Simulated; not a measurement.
# Ge2Fe4O8, PBEsol: a self-consistent calculation at fixed positions

Program: an electronic-structure code (development build), plane waves with its own PAW datasets. The cell matches entry 9009520 of the Crystallography Open Database, at 1.002 times its volume per atom.

## Input

Lengths are in Å, energies in eV and positions fractional. Keys for the starting density, mixing and convergence are left out.

```yaml
crystal:
  lattice:
    - [0.0, 4.20843206, 4.20843206]
    - [4.20843206, 0.0, 4.20843206]
    - [4.20843206, 4.20843206, 0.0]
  atoms:
    - { symbol: Ge, position: [0.125, 0.125, 0.125], spin: 0.0 }
    - { symbol: Ge, position: [0.875, 0.875, 0.875], spin: 0.0 }
    - { symbol: Fe, position: [0.5, 0.5, 0.5], spin: 4.0 }
    - { symbol: Fe, position: [0.0, 0.5, 0.5], spin: -4.0 }
    - { symbol: Fe, position: [0.5, 0.5, 0.0], spin: 4.0 }
    - { symbol: Fe, position: [0.5, 0.0, 0.5], spin: -4.0 }
    - { symbol: O, position: [0.2466, 0.2466, 0.2466], spin: 0.0 }
    - { symbol: O, position: [0.2398, 0.7534, 0.7534], spin: 0.0 }
    - { symbol: O, position: [0.2466, 0.2466, 0.7602], spin: 0.0 }
    - { symbol: O, position: [0.7534, 0.2398, 0.7534], spin: 0.0 }
    - { symbol: O, position: [0.7602, 0.2466, 0.2466], spin: 0.0 }
    - { symbol: O, position: [0.7534, 0.7534, 0.7534], spin: 0.0 }
    - { symbol: O, position: [0.2466, 0.7602, 0.2466], spin: 0.0 }
    - { symbol: O, position: [0.7534, 0.7534, 0.2398], spin: 0.0 }
kpoints:
  mp_grid: { grid: [4, 4, 4], shift: [0.0, 0.0, 0.0] }
magnetization:
  spin_polarized: true
scf:
  occupations: { method: fermi_dirac, width: 0.0168 }
hamiltonian:
  pseudopotentials: { kind: paw }
  xc: pbesol
basis:
  ecutwfc: 420
```

## Result

- Free energy: -30786.5011 eV per cell, -2199.0358 eV per atom (its zero depends on the PAW datasets)
- Energy extrapolated to zero smearing: -30786.4975 eV per cell
- Valence electrons: 140
- k-points at the start of the run: 18
- Spin: collinear
- Total spin moment of the cell: about -16.0 μB

Electrons near each atom are the smooth valence density's integral over a sphere (radii in Å: Ge 1.40, Fe 1.40, O 0.95). The spheres may overlap, only waves up to 11 Å⁻¹ are summed, and the values aren't ionic charges. The spin moments are the program's own, from other spheres that don't overlap.

| Atom | Electrons | Spin moment, μB |
|---|---|---|
| Ge 1 | 14.80 | -0.01 |
| Ge 2 | 14.80 | -0.01 |
| Fe 3 | 15.44 | -3.41 |
| Fe 4 | 15.44 | -3.41 |
| Fe 5 | 15.44 | -3.41 |
| Fe 6 | 15.44 | -3.41 |
| O 7 | 5.73 | -0.15 |
| O 8 | 5.73 | -0.15 |
| O 9 | 5.73 | -0.15 |
| O 10 | 5.73 | -0.15 |
| O 11 | 5.73 | -0.15 |
| O 12 | 5.73 | -0.15 |
| O 13 | 5.73 | -0.15 |
| O 14 | 5.73 | -0.15 |

Long-wave Fourier components of the smooth valence density, as its integral over the cell times exp(-iG·r), in electrons:

| h k l | d, Å | Re | Im |
|---|---|---|---|
| 0 0 1 | 4.859 | -9.58 | 0.00 |
| 0 1 0 | 4.859 | -9.58 | 0.00 |
| 1 0 0 | 4.859 | -9.58 | 0.00 |
| 1 1 1 | 4.859 | 9.58 | 0.00 |
| 0 1 -1 | 2.976 | 18.9 | 0.00 |
| 1 0 -1 | 2.976 | 18.9 | 0.00 |
| 1 1 2 | 2.976 | -18.9 | 0.00 |
| 1 2 1 | 2.976 | -18.9 | 0.00 |
| 1 -1 0 | 2.976 | 18.9 | 0.00 |
| 2 1 1 | 2.976 | -18.9 | 0.00 |
| 0 1 2 | 2.538 | -33.0 | 0.00 |
| 0 2 1 | 2.538 | -33.0 | 0.00 |
| 1 0 2 | 2.538 | -33.0 | 0.00 |
| 1 1 -1 | 2.538 | 33.0 | 0.00 |

This state isn't known to be the ground state.
